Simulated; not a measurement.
# LiBa2OsS6, PBE with on-site exact exchange: a self-consistent calculation at fixed positions

Program: an electronic-structure code (development build), plane waves with its own PAW datasets. The cell is a known structure type with other elements put in, at an estimated volume. It was generated, and needn't be a real material.

## Input

Lengths are in Å, energies in eV and positions fractional. Keys for the starting density, mixing and convergence are left out.

```yaml
crystal:
  lattice:
    - [0.0, 4.60544278, 4.60544278]
    - [4.60544278, 0.0, 4.60544278]
    - [4.60544278, 4.60544278, 0.0]
  atoms:
    - { symbol: Li, position: [0.5, 0.5, 0.5] }
    - { symbol: Ba, position: [0.25, 0.25, 0.25] }
    - { symbol: Ba, position: [0.75, 0.75, 0.75] }
    - { symbol: Os, position: [0.0, 0.0, 0.0] }
    - { symbol: S, position: [0.767, 0.233, 0.233] }
    - { symbol: S, position: [0.233, 0.767, 0.233] }
    - { symbol: S, position: [0.233, 0.767, 0.767] }
    - { symbol: S, position: [0.767, 0.233, 0.767] }
    - { symbol: S, position: [0.233, 0.233, 0.767] }
    - { symbol: S, position: [0.767, 0.767, 0.233] }
kpoints:
  mp_grid: { grid: [4, 4, 4], shift: [0.0, 0.0, 0.0] }
magnetization:
  spin_polarized: false
scf:
  occupations: { method: methfessel_paxton, width: 0.2273 }
hamiltonian:
  pseudopotentials: { kind: paw }
  xc: pbe
  hubbard:
    projectors: all-electron-ortho-atomic
    sites: [{ species: Os, l: d, exx: { coeff: 0.21 } }]
basis:
  ecutwfc: 420
```

## Result

- Free energy: -28900.9128 eV per cell, -2890.0913 eV per atom (its zero depends on the PAW datasets)
- Energy extrapolated to zero smearing: -28900.9193 eV per cell
- Valence electrons: 75
- k-points at the start of the run: 8
- Spin: not polarised

Electrons near each atom are the smooth valence density's integral over a sphere (radii in Å: Li 1.40, Ba 1.40, Os 1.40, S 1.32). The spheres may overlap, only waves up to 11 Å⁻¹ are summed, and the values aren't ionic charges.

| Atom | Electrons |
|---|---|
| Li 1 | 3.00 |
| Ba 2 | 7.38 |
| Ba 3 | 7.38 |
| Os 4 | 16.10 |
| S 5 | 5.60 |
| S 6 | 5.60 |
| S 7 | 5.60 |
| S 8 | 5.60 |
| S 9 | 5.60 |
| S 10 | 5.60 |

Eigenvalues of the Hubbard occupation matrices (for one spin):

- Os 4 5d: 0.60 0.60 0.71 0.71 0.71

Long-wave Fourier components of the smooth valence density, as its integral over the cell times exp(-iG·r), in electrons:

| h k l | d, Å | Re | Im |
|---|---|---|---|
| 0 0 1 | 5.318 | 13.5 | 0.00 |
| 0 1 0 | 5.318 | 13.5 | 0.00 |
| 1 0 0 | 5.318 | 13.5 | 0.00 |
| 1 1 1 | 5.318 | 13.5 | 0.00 |
| 0 1 1 | 4.605 | 11.2 | 0.00 |
| 1 0 1 | 4.605 | 11.2 | 0.00 |
| 1 1 0 | 4.605 | 11.2 | 0.00 |
| 1 2 1 | 3.256 | 13.6 | 0.00 |
| 2 1 1 | 3.256 | 13.6 | 0.00 |
| 0 1 -1 | 3.256 | 13.6 | 0.00 |
| 1 0 -1 | 3.256 | 13.6 | 0.00 |
| 1 1 2 | 3.256 | 13.6 | 0.00 |
| 1 -1 0 | 3.256 | 13.6 | 0.00 |
| 0 1 2 | 2.777 | 6.11 | 0.00 |

This state isn't known to be the ground state.
